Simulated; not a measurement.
# CdIn2Te4, PBE: a self-consistent calculation at fixed positions

Program: an electronic-structure code (development build), plane waves with its own PAW datasets. The cell is strained, with displaced atoms. It was generated, and needn't be a real material.

## Input

Lengths are in Å, energies in eV and positions fractional. Keys for the starting density, mixing and convergence are left out.

```yaml
crystal:
  lattice:
    - [-0.008122, 6.152224, 0.056402]
    - [6.152711, -0.008122, 0.028716]
    - [3.043599, 3.01569, -6.213869]
  atoms:
    - { symbol: Cd, position: [0.989047, 0.004372, 0.993735] }
    - { symbol: In, position: [0.531635, 0.499876, 0.977735] }
    - { symbol: In, position: [0.768239, 0.244571, 0.497217] }
    - { symbol: Te, position: [0.355312, 0.387576, 0.746012] }
    - { symbol: Te, position: [0.612035, 0.167054, 0.228478] }
    - { symbol: Te, position: [0.887686, 0.873087, 0.72836] }
    - { symbol: Te, position: [0.121061, 0.633914, 0.254326] }
kpoints:
  mp_grid: { grid: [3, 3, 3], shift: [0.0, 0.5, 0.0] }
magnetization:
  spin_polarized: false
scf:
  occupations: { method: cold, width: 0.0737 }
  lower_state_search: "off"
hamiltonian:
  pseudopotentials: { kind: paw }
  xc: pbe
basis:
  ecutwfc: 420
```

## Result

- Free energy: -47370.7087 eV per cell, -6767.2441 eV per atom (its zero depends on the PAW datasets)
- Energy extrapolated to zero smearing: -47370.7087 eV per cell
- Valence electrons: 110
- k-points at the start of the run: 14
- Spin: not polarised

Electrons near each atom are the smooth valence density's integral over a sphere (radii in Å: Cd 1.40, In 1.40, Te 1.40). The spheres may overlap, only waves up to 11 Å⁻¹ are summed, and the values aren't ionic charges.

| Atom | Electrons |
|---|---|
| Cd 1 | 18.85 |
| In 2 | 11.76 |
| In 3 | 11.58 |
| Te 4 | 14.19 |
| Te 5 | 14.35 |
| Te 6 | 14.28 |
| Te 7 | 14.18 |

Long-wave Fourier components of the smooth valence density, as its integral over the cell times exp(-iG·r), in electrons:

| h k l | d, Å | Re | Im |
|---|---|---|---|
| 0 0 1 | 6.255 | 17.1 | 2.00 |
| 1 0 0 | 5.561 | 9.60 | 11.4 |
| 0 1 0 | 5.541 | 4.01 | -11.9 |
| 0 1 1 | 5.501 | 4.16 | 7.80 |
| 1 0 1 | 5.481 | 4.16 | -5.29 |
| 1 -1 0 | 4.356 | 16.4 | -2.71 |
| 1 1 1 | 4.344 | 16.1 | -1.57 |
| 1 1 0 | 3.601 | 34.6 | 41.4 |
| 1 -1 -1 | 3.585 | 34.5 | -46.0 |
| 1 -1 1 | 3.564 | 23.4 | 42.0 |
| 1 1 2 | 3.536 | 35.0 | -40.4 |
| 1 0 -1 | 3.481 | 2.36 | -6.41 |
| 0 1 -1 | 3.467 | 8.12 | 5.03 |
| 0 1 2 | 3.437 | 8.75 | -12.6 |

This state isn't known to be the ground state.
